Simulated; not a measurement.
# P8Nd, LDA: a self-consistent calculation at fixed positions

Program: an electronic-structure code (development build), plane waves with its own PAW datasets. The system is an isolated atom, molecule or cluster in a periodic box.

## Input

Lengths are in Å, energies in eV and positions fractional. Keys for the starting density, mixing and convergence are left out.

```yaml
crystal:
  lattice:
    - [11.636063, 0.0, 0.0]
    - [0.0, 11.636063, 0.0]
    - [0.0, 0.0, 11.636063]
  atoms:
    - { symbol: P, position: [0.328271746, 0.328271746, 0.60303913] }
    - { symbol: P, position: [0.328271746, 0.328271746, 0.39696087] }
    - { symbol: P, position: [0.671728254, 0.328271746, 0.60303913] }
    - { symbol: P, position: [0.671728254, 0.328271746, 0.39696087] }
    - { symbol: P, position: [0.328271746, 0.671728254, 0.60303913] }
    - { symbol: P, position: [0.328271746, 0.671728254, 0.39696087] }
    - { symbol: P, position: [0.671728254, 0.671728254, 0.60303913] }
    - { symbol: Nd, position: [0.5, 0.5, 0.5], spin: 3 }
    - { symbol: P, position: [0.671728254, 0.671728254, 0.39696087] }
kpoints:
  mp_grid: { grid: [1, 1, 1], shift: [0.0, 0.0, 0.0] }
magnetization:
  spin_polarized: true
scf:
  occupations: { method: fermi_dirac, width: 0.0156 }
hamiltonian:
  pseudopotentials: { kind: paw }
  xc: lda
basis:
  ecutwfc: 420
```

## Result

- Free energy: -12937.6876 eV per cell, -1437.5208 eV per atom (its zero depends on the PAW datasets)
- Energy extrapolated to zero smearing: -12937.6761 eV per cell
- Valence electrons: 54
- k-points at the start of the run: 1
- Spin: collinear
- Total spin moment of the cell: about 4.0 μB

Electrons near each atom are the smooth valence density's integral over a sphere (radii in Å: P 1.39, Nd 1.40). The spheres may overlap, only waves up to 11 Å⁻¹ are summed, and the values aren't ionic charges. The spin moments are the program's own, from other spheres that don't overlap.

| Atom | Electrons | Spin moment, μB |
|---|---|---|
| P 1 | 3.97 | 0.03 |
| P 2 | 3.97 | 0.03 |
| P 3 | 3.97 | 0.03 |
| P 4 | 3.97 | 0.03 |
| P 5 | 3.97 | 0.03 |
| P 6 | 3.97 | 0.03 |
| P 7 | 3.97 | 0.03 |
| Nd 8 | 11.48 | 3.21 |
| P 9 | 3.97 | 0.03 |

Long-wave Fourier components of the smooth valence density, as its integral over the cell times exp(-iG·r), in electrons:

| h k l | d, Å | Re | Im |
|---|---|---|---|
| 0 0 1 | 11.636 | -43.0 | 0.00 |
| 0 1 0 | 11.636 | -30.6 | 0.00 |
| 1 0 0 | 11.636 | -30.6 | 0.00 |
| 0 1 1 | 8.228 | 25.4 | 0.00 |
| 0 1 -1 | 8.228 | 25.4 | 0.00 |
| 1 0 1 | 8.228 | 25.4 | 0.00 |
| 1 0 -1 | 8.228 | 25.4 | 0.00 |
| 1 1 0 | 8.228 | 20.0 | 0.00 |
| 1 -1 0 | 8.228 | 20.0 | 0.00 |
| 1 1 1 | 6.718 | -17.3 | 0.00 |
| 1 1 -1 | 6.718 | -17.3 | 0.00 |
| 1 -1 1 | 6.718 | -17.3 | 0.00 |
| 1 -1 -1 | 6.718 | -17.3 | 0.00 |
| 0 0 2 | 5.818 | 19.7 | 0.00 |

This state isn't known to be the ground state.
